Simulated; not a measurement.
# AgI2, r2SCAN: a self-consistent calculation at fixed positions

Program: an electronic-structure code (development build), plane waves with its own PAW datasets. The cell is a known structure type with other elements put in, at an estimated volume. It was generated, and needn't be a real material.

## Input

Lengths are in Å, energies in eV and positions fractional. Keys for the starting density, mixing and convergence are left out.

```yaml
crystal:
  lattice:
    - [4.25551, 0.0, 0.0]
    - [-2.127755, 3.685384, 0.0]
    - [0.0, 0.0, 6.976581]
  atoms:
    - { symbol: Ag, position: [0.0, 0.0, 0.0] }
    - { symbol: I, position: [0.33333, 0.66667, 0.25] }
    - { symbol: I, position: [0.66667, 0.33333, 0.75] }
kpoints:
  mp_grid: { grid: [5, 5, 3], shift: [0.0, 0.0, 0.0] }
magnetization:
  spin_polarized: false
scf:
  occupations: { method: fermi_dirac }
  lower_state_search: "off"
hamiltonian:
  pseudopotentials: { kind: paw }
  xc: r2scan
basis:
  ecutwfc: 500
```

## Result

- Free energy: -22660.3796 eV per cell, -7553.4599 eV per atom (its zero depends on the PAW datasets)
- Energy extrapolated to zero smearing: -22660.3072 eV per cell
- Valence electrons: 53
- k-points at the start of the run: 12
- Spin: not polarised

Electrons near each atom are the smooth valence density's integral over a sphere (radii in Å: Ag 1.40, I 1.40). The spheres may overlap, only waves up to 11 Å⁻¹ are summed, and the values aren't ionic charges.

| Atom | Electrons |
|---|---|
| Ag 1 | 17.85 |
| I 2 | 15.00 |
| I 3 | 15.00 |

Long-wave Fourier components of the smooth valence density, as its integral over the cell times exp(-iG·r), in electrons:

| h k l | d, Å | Re | Im |
|---|---|---|---|
| 0 0 1 | 6.977 | 17.4 | 0.00 |
| 0 1 0 | 3.685 | 2.51 | 0.00 |
| 1 0 0 | 3.685 | 2.51 | 0.00 |
| 1 -1 0 | 3.685 | 2.51 | 0.00 |
| 0 0 2 | 3.488 | -8.76 | 0.00 |
| 0 1 1 | 3.259 | 32.0 | 0.00 |
| 0 1 -1 | 3.259 | -5.37 | 0.00 |
| 1 0 1 | 3.259 | -5.37 | 0.00 |
| 1 0 -1 | 3.259 | 32.0 | 0.00 |
| 1 -1 1 | 3.259 | 32.0 | 0.00 |
| 1 -1 -1 | 3.259 | -5.37 | 0.00 |
| 0 1 2 | 2.533 | 19.6 | 0.00 |
| 0 1 -2 | 2.533 | 19.5 | 0.00 |
| 1 0 2 | 2.533 | 19.5 | 0.00 |

This state isn't known to be the ground state.
